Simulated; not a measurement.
# Ho2Se2, PBE: a self-consistent calculation at fixed positions

Program: an electronic-structure code (development build), plane waves with its own PAW datasets. The cell matches entry 9008648 of the Crystallography Open Database, at 1.041 times its volume per atom.

## Input

Lengths are in Å, energies in eV and positions fractional. Keys for the starting density, mixing and convergence are left out.

```yaml
crystal:
  lattice:
    - [0.0, 2.87864293, 2.87864293]
    - [2.87864293, 0.0, 2.87864293]
    - [5.75728586, 5.75728586, 0.0]
  atoms:
    - { symbol: Ho, position: [0.0, 0.0, 0.0], spin: 4.0 }
    - { symbol: Ho, position: [0.0, 0.0, 0.5], spin: -4.0 }
    - { symbol: Se, position: [0.5, 0.5, 0.25], spin: 0.0 }
    - { symbol: Se, position: [0.5, 0.5, 0.75], spin: 0.0 }
kpoints:
  mp_grid: { grid: [5, 5, 3], shift: [0.5, 0.5, 0.0] }
magnetization:
  spin_polarized: true
scf:
  occupations: { method: gaussian, width: 0.0193 }
hamiltonian:
  pseudopotentials: { kind: paw }
  xc: pbe
basis:
  ecutwfc: 420
```

## Result

- Free energy: -33584.4972 eV per cell, -8396.1243 eV per atom (its zero depends on the PAW datasets)
- Energy extrapolated to zero smearing: -33584.4963 eV per cell
- Valence electrons: 74
- k-points at the start of the run: 38 (the crystal's symmetry wasn't imposed)
- Spin: collinear
- Total spin moment of the cell: about 0.0 μB

Electrons near each atom are the smooth valence density's integral over a sphere (radii in Å: Ho 1.40, Se 1.40). The spheres may overlap, only waves up to 11 Å⁻¹ are summed, and the values aren't ionic charges. The spin moments are the program's own, from other spheres that don't overlap.

| Atom | Electrons | Spin moment, μB |
|---|---|---|
| Ho 1 | 18.93 | 3.37 |
| Ho 2 | 18.93 | -3.37 |
| Se 3 | 15.22 | 0.00 |
| Se 4 | 15.22 | 0.00 |

Long-wave Fourier components of the smooth valence density, as its integral over the cell times exp(-iG·r), in electrons:

| h k l | d, Å | Re | Im |
|---|---|---|---|
| 0 0 2 | 3.324 | 5.68 | 0.00 |
| 1 1 2 | 3.324 | 5.68 | 0.00 |
| 0 1 0 | 3.324 | 5.68 | 0.00 |
| 1 0 0 | 3.324 | 5.68 | 0.00 |
| 0 1 2 | 2.879 | 47.6 | 0.00 |
| 1 0 2 | 2.879 | 47.6 | 0.00 |
| 1 1 0 | 2.879 | 47.6 | 0.00 |
| 1 2 2 | 2.035 | 35.0 | 0.00 |
| 0 1 -2 | 2.035 | 35.0 | 0.00 |
| 1 0 -2 | 2.035 | 35.0 | 0.00 |
| 1 1 4 | 2.035 | 35.0 | 0.00 |
| 1 -1 0 | 2.035 | 35.0 | 0.00 |
| 2 1 2 | 2.035 | 35.0 | 0.00 |
| 0 1 4 | 1.736 | 2.29 | 0.00 |

This state isn't known to be the ground state. An open f shell has many self-consistent states, and a run often ends in a higher one.
